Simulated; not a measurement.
# F12Br2Pt2, a composed functional: a self-consistent calculation at fixed positions

Program: an electronic-structure code (development build), plane waves with its own PAW datasets. The cell is a known structure type with other elements put in, at an estimated volume. It was generated, and needn't be a real material.

## Input

Lengths are in Å, energies in eV and positions fractional. Keys for the starting density, mixing and convergence are left out.

```yaml
crystal:
  lattice:
    - [5.242203, 0.0, 0.0]
    - [0.0, 5.643492, 0.0]
    - [-1.671769, 0.0, 8.298517]
  atoms:
    - { symbol: F, position: [0.353, 0.061, 0.293] }
    - { symbol: F, position: [0.647, 0.561, 0.707] }
    - { symbol: F, position: [0.807, 0.902, 0.424] }
    - { symbol: F, position: [0.193, 0.402, 0.576] }
    - { symbol: F, position: [0.724, 0.46, 0.377] }
    - { symbol: F, position: [0.276, 0.96, 0.623] }
    - { symbol: F, position: [0.291, 0.014, 0.954] }
    - { symbol: F, position: [0.709, 0.514, 0.046] }
    - { symbol: F, position: [0.182, 0.428, 0.922] }
    - { symbol: F, position: [0.818, 0.928, 0.078] }
    - { symbol: Br, position: [0.453, 0.248, 0.6721] }
    - { symbol: Br, position: [0.547, 0.748, 0.3279] }
    - { symbol: Pt, position: [0.2596, 0.25, 0.0917] }
    - { symbol: Pt, position: [0.7404, 0.75, 0.9083] }
    - { symbol: F, position: [0.228, 0.547, 0.228] }
    - { symbol: F, position: [0.772, 0.047, 0.772] }
kpoints:
  mp_grid: { grid: [4, 3, 2], shift: [0.5, 0.5, 0.5] }
magnetization:
  spin_polarized: false
scf:
  occupations: { method: fermi_dirac }
  lower_state_search: "off"
hamiltonian:
  pseudopotentials: { kind: paw }
  xc: { exchange: { slater: 0.28, b88: 0.72 }, correlation: vwn5 }
basis:
  ecutwfc: 420
```

## Result

- Free energy: -40397.7359 eV per cell, -2524.8585 eV per atom (its zero depends on the PAW datasets)
- Energy extrapolated to zero smearing: -40397.5262 eV per cell
- Valence electrons: 134
- k-points at the start of the run: 8
- Spin: not polarised

Electrons near each atom are the smooth valence density's integral over a sphere (radii in Å: F 0.96, Br 1.40, Pt 1.40). The spheres may overlap, only waves up to 11 Å⁻¹ are summed, and the values aren't ionic charges.

| Atom | Electrons |
|---|---|
| F 1 | 6.71 |
| F 2 | 6.71 |
| F 3 | 6.75 |
| F 4 | 6.75 |
| F 5 | 6.63 |
| F 6 | 6.63 |
| F 7 | 6.77 |
| F 8 | 6.77 |
| F 9 | 6.82 |
| F 10 | 6.82 |
| Br 11 | 6.90 |
| Br 12 | 6.90 |
| Pt 13 | 17.74 |
| Pt 14 | 17.74 |
| F 15 | 6.69 |
| F 16 | 6.69 |

Long-wave Fourier components of the smooth valence density, as its integral over the cell times exp(-iG·r), in electrons:

| h k l | d, Å | Re | Im |
|---|---|---|---|
| 0 0 1 | 8.299 | 23.6 | 0.00 |
| 1 0 0 | 5.139 | -12.3 | 0.00 |
| 1 0 -1 | 4.815 | 16.2 | 0.00 |
| 0 1 1 | 4.667 | -4.45 | 2.95 |
| 0 1 -1 | 4.667 | 4.45 | -2.95 |
| 0 0 2 | 4.149 | 8.68 | 0.00 |
| 1 0 1 | 4.027 | -7.87 | 0.00 |
| 1 1 0 | 3.800 | -36.6 | -1.63 |
| 1 -1 0 | 3.800 | 36.6 | -1.63 |
| 1 1 -1 | 3.663 | -20.3 | -0.42 |
| 1 -1 -1 | 3.663 | 20.3 | -0.42 |
| 1 0 -2 | 3.594 | 37.4 | 0.00 |
| 0 1 2 | 3.343 | -21.1 | 2.55 |
| 0 1 -2 | 3.343 | 21.1 | -2.55 |

This state isn't known to be the ground state.
